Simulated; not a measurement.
# Ba2F2Zn2Si2, PBE: a self-consistent calculation at fixed positions

Program: an electronic-structure code (development build), plane waves with its own PAW datasets. The cell is a known structure type with other elements put in, then strained and with its atoms displaced. It was generated, and needn't be a real material.

## Input

Lengths are in Å, energies in eV and positions fractional. Keys for the starting density, mixing and convergence are left out.

```yaml
crystal:
  lattice:
    - [4.028632, 0.016239, -0.050788]
    - [0.016239, 4.026218, -0.004956]
    - [-0.111901, -0.010919, 9.12332]
  atoms:
    - { symbol: Ba, position: [0.746986, 0.72009, 0.348428] }
    - { symbol: Ba, position: [0.291585, 0.252333, 0.634594] }
    - { symbol: F, position: [0.175802, 0.746146, 0.527032] }
    - { symbol: F, position: [0.752031, 0.257447, 0.507397] }
    - { symbol: Zn, position: [0.283338, 0.710171, 0.991739] }
    - { symbol: Zn, position: [0.706544, 0.244057, 0.020269] }
    - { symbol: Si, position: [0.259449, 0.264852, 0.181433] }
    - { symbol: Si, position: [0.722565, 0.724149, 0.835731] }
kpoints:
  mp_grid: { grid: [5, 5, 2], shift: [0.0, 0.5, 0.5] }
magnetization:
  spin_polarized: false
scf:
  occupations: { method: methfessel_paxton, width: 0.0137 }
  lower_state_search: "off"
hamiltonian:
  pseudopotentials: { kind: paw }
  xc: pbe
total_charge: -2
basis:
  ecutwfc: 420
```

## Result

- Free energy: -21408.5278 eV per cell, -2676.0660 eV per atom (its zero depends on the PAW datasets)
- Energy extrapolated to zero smearing: -21408.5278 eV per cell
- Valence electrons: 68
- k-points at the start of the run: 25
- Spin: not polarised

Electrons near each atom are the smooth valence density's integral over a sphere (radii in Å: Ba 1.40, F 0.96, Zn 1.40, Si 1.40). The spheres may overlap, only waves up to 11 Å⁻¹ are summed, and the values aren't ionic charges.

| Atom | Electrons |
|---|---|
| Ba 1 | 7.68 |
| Ba 2 | 7.77 |
| F 3 | 6.85 |
| F 4 | 6.85 |
| Zn 5 | 11.59 |
| Zn 6 | 11.57 |
| Si 7 | 3.58 |
| Si 8 | 3.56 |

Long-wave Fourier components of the smooth valence density, as its integral over the cell times exp(-iG·r), in electrons:

| h k l | d, Å | Re | Im |
|---|---|---|---|
| 0 0 1 | 9.121 | 1.84 | -0.16 |
| 0 0 2 | 4.561 | 26.3 | -4.16 |
| 1 0 0 | 4.028 | -3.77 | 0.61 |
| 0 1 0 | 4.026 | -4.09 | -0.43 |
| 1 0 -1 | 3.719 | -12.8 | -0.03 |
| 0 1 -1 | 3.686 | -2.93 | 0.12 |
| 0 1 1 | 3.680 | 0.53 | 0.86 |
| 1 0 1 | 3.651 | -0.26 | -0.76 |
| 1 0 -2 | 3.057 | 5.69 | -0.30 |
| 0 0 3 | 3.040 | 10.1 | 3.05 |
| 0 1 -2 | 3.022 | 8.46 | 0.06 |
| 0 1 2 | 3.015 | -12.0 | -1.69 |
| 1 0 2 | 2.982 | -7.71 | 0.25 |
| 1 1 0 | 2.859 | 18.1 | 5.10 |

This state isn't known to be the ground state.
